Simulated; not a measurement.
# Mg2F4, r2SCAN: a self-consistent calculation at fixed positions

Program: an electronic-structure code (development build), plane waves with its own PAW datasets. The cell is strained, with displaced atoms. It was generated, and needn't be a real material.

## Input

Lengths are in Å, energies in eV and positions fractional. Keys for the starting density, mixing and convergence are left out.

```yaml
crystal:
  lattice:
    - [4.514996, 0.001927, 0.019461]
    - [0.001927, 4.623843, 0.03577]
    - [0.012848, 0.023614, 3.045591]
  atoms:
    - { symbol: Mg, position: [0.022827, 0.986253, 0.995275] }
    - { symbol: Mg, position: [0.528948, 0.483566, 0.494379] }
    - { symbol: F, position: [0.312977, 0.30859, 0.025376] }
    - { symbol: F, position: [0.181082, 0.811028, 0.507248] }
    - { symbol: F, position: [0.706485, 0.699982, 0.020097] }
    - { symbol: F, position: [0.84884, 0.189675, 0.497068] }
kpoints:
  mp_grid: { grid: [4, 4, 6], shift: [0.0, 0.0, 0.0] }
magnetization:
  spin_polarized: false
scf:
  occupations: { method: tetrahedron }
  lower_state_search: "off"
hamiltonian:
  pseudopotentials: { kind: paw }
  xc: r2scan
basis:
  ecutwfc: 500
```

## Result

- Free energy: -7102.8402 eV per cell, -1183.8067 eV per atom (its zero depends on the PAW datasets)
- Valence electrons: 48
- k-points at the start of the run: 52
- Spin: not polarised

Electrons near each atom are the smooth valence density's integral over a sphere (radii in Å: Mg 1.40, F 0.96). The spheres may overlap, only waves up to 11 Å⁻¹ are summed, and the values aren't ionic charges.

| Atom | Electrons |
|---|---|
| Mg 1 | 10.44 |
| Mg 2 | 9.81 |
| F 3 | 6.82 |
| F 4 | 6.84 |
| F 5 | 6.82 |
| F 6 | 6.83 |

Long-wave Fourier components of the smooth valence density, as its integral over the cell times exp(-iG·r), in electrons:

| h k l | d, Å | Re | Im |
|---|---|---|---|
| 0 1 0 | 4.623 | 0.52 | -0.03 |
| 1 0 0 | 4.515 | 2.30 | -0.04 |
| 1 1 0 | 3.231 | 16.9 | -1.29 |
| 1 -1 0 | 3.229 | 18.5 | -3.47 |
| 0 0 1 | 3.045 | -0.11 | -1.50 |
| 0 1 1 | 2.561 | 5.55 | 2.36 |
| 1 0 1 | 2.535 | 4.93 | -0.48 |
| 0 1 -1 | 2.525 | 6.50 | 0.40 |
| 1 0 -1 | 2.515 | 4.47 | -2.39 |
| 0 2 0 | 2.312 | -1.52 | 2.82 |
| 2 0 0 | 2.257 | 0.32 | -2.29 |
| 1 1 1 | 2.235 | -15.7 | 2.68 |
| 1 -1 -1 | 2.221 | 14.4 | 0.94 |
| 1 -1 1 | 2.210 | 14.6 | -1.89 |

This state isn't known to be the ground state.
